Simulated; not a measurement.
# WCl6, r2SCAN with spin-orbit coupling: a self-consistent calculation at fixed positions

Program: an electronic-structure code (development build), plane waves with its own PAW datasets. The cell is strained, with displaced atoms. It was generated, and needn't be a real material.

## Input

Lengths are in Å, energies in eV and positions fractional. Keys for the starting density, mixing and convergence are left out.

```yaml
crystal:
  lattice:
    - [2.915826, 5.286427, -0.017535]
    - [-3.029012, 5.351774, -0.0572]
    - [-2.955058, 1.766298, 5.431059]
  atoms:
    - { symbol: W, position: [0.00364, 0.003935, 0.995025], spin: 1, spin_axis: [-0.45955, 0.27468, 0.84461] }
    - { symbol: Cl, position: [0.3581, 0.83819, 0.233809] }
    - { symbol: Cl, position: [0.779789, 0.12018, 0.252476] }
    - { symbol: Cl, position: [0.076283, 0.512557, 0.252208] }
    - { symbol: Cl, position: [0.609333, 0.156379, 0.768524] }
    - { symbol: Cl, position: [0.174218, 0.834803, 0.753266] }
    - { symbol: Cl, position: [0.903851, 0.46368, 0.750102] }
kpoints:
  mp_grid: { grid: [4, 4, 4], shift: [0.5, 0.5, 0.0] }
magnetization:
  noncollinear: true
  spin_orbit: true
scf:
  occupations: { method: fermi_dirac }
hamiltonian:
  pseudopotentials: { kind: paw_fr }
  xc: r2scan
basis:
  ecutwfc: 500
```

## Result

- Free energy: -16878.5698 eV per cell, -2411.2243 eV per atom (its zero depends on the PAW datasets)
- Energy extrapolated to zero smearing: -16878.5695 eV per cell
- Valence electrons: 56
- k-points at the start of the run: 64
- Spin: spinor wavefunctions, with every site's spin moment under 0.01 μB

Electrons near each atom are the smooth valence density's integral over a sphere (radii in Å: W 1.40, Cl 1.28). The spheres may overlap, only waves up to 11 Å⁻¹ are summed, and the values aren't ionic charges.

| Atom | Electrons |
|---|---|
| W 1 | 12.84 |
| Cl 2 | 6.39 |
| Cl 3 | 6.29 |
| Cl 4 | 6.21 |
| Cl 5 | 6.30 |
| Cl 6 | 6.31 |
| Cl 7 | 6.26 |

Long-wave Fourier components of the smooth valence density, as its integral over the cell times exp(-iG·r), in electrons:

| h k l | d, Å | Re | Im |
|---|---|---|---|
| 0 0 1 | 5.463 | 12.2 | 0.29 |
| 1 1 0 | 5.079 | 14.4 | 1.70 |
| 0 1 1 | 4.962 | 13.5 | -0.61 |
| 1 0 0 | 4.912 | 15.6 | 0.10 |
| 0 1 0 | 4.450 | 11.5 | -0.15 |
| 1 1 1 | 4.432 | 10.2 | 0.60 |
| 1 0 -1 | 4.346 | 11.7 | -0.83 |
| 1 1 -1 | 3.268 | 7.97 | -1.22 |
| 1 0 1 | 3.211 | 4.84 | 0.04 |
| 0 1 2 | 3.198 | 7.62 | 0.25 |
| 1 2 1 | 3.074 | -3.11 | -3.15 |
| 2 1 0 | 3.016 | -0.89 | -2.31 |
| 1 -1 -1 | 2.972 | -3.38 | -0.51 |
| 0 1 -1 | 2.801 | 5.57 | 0.16 |

This state isn't known to be the ground state.
